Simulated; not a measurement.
# In2Dy2, PBE: a self-consistent calculation at fixed positions

Program: an electronic-structure code (development build), plane waves with its own PAW datasets. The cell matches entry 2310273 of the Crystallography Open Database, at 1.049 times its volume per atom.

## Input

Lengths are in Å, energies in eV and positions fractional. Keys for the starting density, mixing and convergence are left out.

```yaml
crystal:
  lattice:
    - [3.84782323, 3.84782323, 0.0]
    - [0.0, 3.84782323, 3.84782323]
    - [3.84782323, 0.0, 3.84782323]
  atoms:
    - { symbol: In, position: [0.25, 0.25, 0.25] }
    - { symbol: In, position: [0.75, 0.75, 0.75] }
    - { symbol: Dy, position: [0.0, 0.0, 0.0] }
    - { symbol: Dy, position: [0.5, 0.5, 0.5] }
kpoints:
  mp_grid: { grid: [4, 4, 4], shift: [0.0, 0.0, 0.0] }
magnetization:
  spin_polarized: true
scf:
  occupations: { method: fermi_dirac }
hamiltonian:
  pseudopotentials: { kind: paw }
  xc: pbe
basis:
  ecutwfc: 420
```

## Result

- Free energy: -32408.6028 eV per cell, -8102.1507 eV per atom (its zero depends on the PAW datasets)
- Energy extrapolated to zero smearing: -32408.4370 eV per cell
- Valence electrons: 66
- k-points at the start of the run: 36 (the crystal's symmetry wasn't imposed)
- Spin: collinear
- Total spin moment of the cell: about 9.3 μB

Electrons near each atom are the smooth valence density's integral over a sphere (radii in Å: In 1.40, Dy 1.40). The spheres may overlap, only waves up to 11 Å⁻¹ are summed, and the values aren't ionic charges. The spin moments are the program's own, from other spheres that don't overlap.

| Atom | Electrons | Spin moment, μB |
|---|---|---|
| In 1 | 11.47 | -0.01 |
| In 2 | 11.47 | -0.01 |
| Dy 3 | 17.77 | 4.60 |
| Dy 4 | 17.77 | 4.60 |

Long-wave Fourier components of the smooth valence density, as its integral over the cell times exp(-iG·r), in electrons:

| h k l | d, Å | Re | Im |
|---|---|---|---|
| 0 1 1 | 3.848 | 10.9 | 0.00 |
| 1 0 1 | 3.848 | 10.9 | 0.00 |
| 1 1 0 | 3.848 | 10.9 | 0.00 |
| 1 2 1 | 2.721 | 37.1 | 0.00 |
| 2 1 1 | 2.721 | 37.1 | 0.00 |
| 0 1 -1 | 2.721 | 37.1 | 0.00 |
| 1 0 -1 | 2.721 | 37.1 | 0.00 |
| 1 1 2 | 2.721 | 37.1 | 0.00 |
| 1 -1 0 | 2.721 | 37.1 | 0.00 |
| 0 0 2 | 2.221 | 8.85 | 0.00 |
| 0 2 0 | 2.221 | 8.86 | 0.00 |
| 2 0 0 | 2.221 | 8.85 | 0.00 |
| 2 2 2 | 2.221 | 8.85 | 0.00 |
| 0 2 2 | 1.924 | 25.5 | 0.00 |

This state isn't known to be the ground state. An open f shell has many self-consistent states, and a run often ends in a higher one.
